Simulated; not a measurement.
# RhLi, PBE: a self-consistent calculation at fixed positions

Program: an electronic-structure code (development build), plane waves with its own PAW datasets. The cell is a known structure type with other elements put in, then strained and with its atoms displaced. It was generated, and needn't be a real material.

## Input

Lengths are in Å, energies in eV and positions fractional. Keys for the starting density, mixing and convergence are left out.

```yaml
crystal:
  lattice:
    - [1.297004, 2.22693, 0.002569]
    - [-1.287832, 2.221635, 0.001819]
    - [0.001246, 0.004205, 4.300533]
  atoms:
    - { symbol: Rh, position: [0.119965, 0.879483, 0.91273] }
    - { symbol: Li, position: [0.42889, 0.219751, 0.511203] }
kpoints:
  mp_grid: { grid: [8, 8, 4], shift: [0.0, 0.5, 0.0] }
magnetization:
  spin_polarized: false
scf:
  occupations: { method: fermi_dirac }
  lower_state_search: "off"
hamiltonian:
  pseudopotentials: { kind: paw }
  xc: pbe
basis:
  ecutwfc: 420
```

## Result

- Free energy: -6607.3656 eV per cell, -3303.6828 eV per atom (its zero depends on the PAW datasets)
- Energy extrapolated to zero smearing: -6607.3379 eV per cell
- Valence electrons: 20
- k-points at the start of the run: 128
- Spin: not polarised

Electrons near each atom are the smooth valence density's integral over a sphere (radii in Å: Rh 1.40, Li 1.40). The spheres may overlap, only waves up to 11 Å⁻¹ are summed, and the values aren't ionic charges.

| Atom | Electrons |
|---|---|
| Rh 1 | 16.57 |
| Li 2 | 3.61 |

Long-wave Fourier components of the smooth valence density, as its integral over the cell times exp(-iG·r), in electrons:

| h k l | d, Å | Re | Im |
|---|---|---|---|
| 0 0 1 | 4.301 | 9.16 | 7.21 |
| 1 0 0 | 2.239 | 4.29 | -6.07 |
| 0 1 0 | 2.231 | 5.98 | 3.80 |
| 1 1 0 | 2.224 | 6.85 | 1.31 |
| 0 0 2 | 2.150 | 4.78 | 6.20 |
| 1 0 1 | 1.987 | 7.86 | -0.79 |
| 1 0 -1 | 1.985 | 3.01 | -5.62 |
| 0 1 1 | 1.981 | 1.53 | 7.82 |
| 0 1 -1 | 1.980 | 6.03 | 2.77 |
| 1 1 1 | 1.977 | 6.36 | 2.20 |
| 1 1 -1 | 1.974 | 6.54 | -4.52 |
| 1 0 2 | 1.552 | 2.65 | 0.96 |
| 1 0 -2 | 1.550 | -2.16 | -4.59 |
| 0 1 2 | 1.549 | -1.04 | 2.64 |

This state isn't known to be the ground state.
